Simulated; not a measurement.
# B4Tm2, PBE: a self-consistent calculation at fixed positions

Program: an electronic-structure code (development build), plane waves with its own PAW datasets. The cell matches entry 1510846 of the Crystallography Open Database, at 1.003 times its volume per atom.

## Input

Lengths are in Å, energies in eV and positions fractional. Keys for the starting density, mixing and convergence are left out.

```yaml
crystal:
  lattice:
    - [1.630387, 2.82390857, 0.0]
    - [-1.630387, 2.82390857, 3.7512966]
    - [3.260774, 0.0, 3.7512966]
  atoms:
    - { symbol: B, position: [0.25, 0.4167, 0.0833] }
    - { symbol: B, position: [0.75, 0.9167, 0.5833] }
    - { symbol: B, position: [0.24995, 0.08335, 0.41665] }
    - { symbol: B, position: [0.74995, 0.58335, 0.91665] }
    - { symbol: Tm, position: [0.0, 0.0, 0.0] }
    - { symbol: Tm, position: [0.5, 0.5, 0.5] }
kpoints:
  mp_grid: { grid: [6, 4, 4], shift: [0.5, 0.5, 0.5] }
magnetization:
  spin_polarized: true
scf:
  occupations: { method: fermi_dirac }
hamiltonian:
  pseudopotentials: { kind: paw }
  xc: pbe
basis:
  ecutwfc: 420
```

## Result

- Free energy: -26449.5849 eV per cell, -4408.2642 eV per atom (its zero depends on the PAW datasets)
- Energy extrapolated to zero smearing: -26449.3848 eV per cell
- Valence electrons: 58
- k-points at the start of the run: 48 (the crystal's symmetry wasn't imposed)
- Spin: collinear
- Total spin moment of the cell: about 3.2 μB

Electrons near each atom are the smooth valence density's integral over a sphere (radii in Å: B 1.15, Tm 1.40). The spheres may overlap, only waves up to 11 Å⁻¹ are summed, and the values aren't ionic charges. The spin moments are the program's own, from other spheres that don't overlap.

| Atom | Electrons | Spin moment, μB |
|---|---|---|
| B 1 | 2.97 | 0.00 |
| B 2 | 2.97 | 0.01 |
| B 3 | 2.97 | 0.01 |
| B 4 | 2.97 | 0.00 |
| Tm 5 | 21.14 | 1.58 |
| Tm 6 | 21.14 | 1.58 |

Long-wave Fourier components of the smooth valence density, as its integral over the cell times exp(-iG·r), in electrons:

| h k l | d, Å | Re | Im |
|---|---|---|---|
| 0 1 1 | 3.751 | 27.8 | 0.00 |
| 0 1 -1 | 2.824 | 27.7 | 0.00 |
| 1 0 1 | 2.824 | 27.7 | 0.00 |
| 1 1 0 | 2.824 | 27.7 | 0.00 |
| 0 0 2 | 2.256 | 27.2 | 0.00 |
| 0 2 0 | 2.256 | 27.2 | 0.00 |
| 1 1 2 | 2.256 | 27.2 | 0.00 |
| 1 -1 0 | 2.256 | 27.2 | 0.00 |
| 1 0 -1 | 2.256 | 27.2 | 0.00 |
| 1 2 1 | 2.256 | 27.2 | 0.00 |
| 0 2 2 | 1.876 | 22.8 | 0.00 |
| 1 -1 2 | 1.630 | 18.5 | 0.00 |
| 1 2 -1 | 1.630 | 18.5 | 0.00 |
| 2 1 1 | 1.630 | 18.5 | 0.00 |

This state isn't known to be the ground state. An open f shell has many self-consistent states, and a run often ends in a higher one.
